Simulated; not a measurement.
# BRh3Ho, r2SCAN: a self-consistent calculation at fixed positions

Program: an electronic-structure code (development build), plane waves with its own PAW datasets. The cell is strained, with displaced atoms. It was generated, and needn't be a real material.

## Input

Lengths are in Å, energies in eV and positions fractional. Keys for the starting density, mixing and convergence are left out.

```yaml
crystal:
  lattice:
    - [4.200311, -0.030682, -0.086317]
    - [-0.030682, 4.320561, -0.056095]
    - [-0.086317, -0.056095, 4.274473]
  atoms:
    - { symbol: B, position: [0.497568, 0.493843, 0.48731] }
    - { symbol: Rh, position: [0.009527, 0.509632, 0.503122] }
    - { symbol: Rh, position: [0.510467, 0.988006, 0.513575] }
    - { symbol: Rh, position: [0.486171, 0.49941, 0.997061] }
    - { symbol: Ho, position: [0.99474, 0.991552, 0.984293] }
kpoints:
  mp_grid: { grid: [4, 4, 4], shift: [0.0, 0.5, 0.5] }
magnetization:
  spin_polarized: false
scf:
  occupations: { method: fermi_dirac }
  lower_state_search: standard
hamiltonian:
  pseudopotentials: { kind: paw }
  xc: r2scan
basis:
  ecutwfc: 500
```

## Result

- Free energy: -30733.6270 eV per cell, -6146.7254 eV per atom (its zero depends on the PAW datasets)
- Energy extrapolated to zero smearing: -30733.3871 eV per cell
- Valence electrons: 75
- k-points at the start of the run: 32
- Spin: not polarised

Electrons near each atom are the smooth valence density's integral over a sphere (radii in Å: B 1.15, Rh 1.40, Ho 1.40). The spheres may overlap, only waves up to 11 Å⁻¹ are summed, and the values aren't ionic charges.

| Atom | Electrons |
|---|---|
| B 1 | 3.24 |
| Rh 2 | 16.41 |
| Rh 3 | 16.35 |
| Rh 4 | 16.37 |
| Ho 5 | 18.93 |

Long-wave Fourier components of the smooth valence density, as its integral over the cell times exp(-iG·r), in electrons:

| h k l | d, Å | Re | Im |
|---|---|---|---|
| 0 1 0 | 4.319 | 0.96 | 2.59 |
| 0 0 1 | 4.271 | 0.98 | 3.12 |
| 1 0 0 | 4.197 | 1.05 | -0.57 |
| 0 1 -1 | 3.078 | 4.27 | -2.75 |
| 1 0 -1 | 3.057 | 4.13 | -1.09 |
| 1 -1 0 | 3.033 | 4.18 | 2.13 |
| 0 1 1 | 2.997 | 3.88 | 1.23 |
| 1 1 0 | 2.987 | 4.05 | 3.39 |
| 1 0 1 | 2.934 | 3.87 | 0.04 |
| 1 1 -1 | 2.505 | 37.6 | 0.47 |
| 1 -1 -1 | 2.486 | 37.3 | -1.04 |
| 1 -1 1 | 2.460 | 36.7 | -0.42 |
| 1 1 1 | 2.395 | 35.6 | 1.03 |
| 0 2 0 | 2.159 | 32.9 | 1.42 |

This state isn't known to be the ground state.
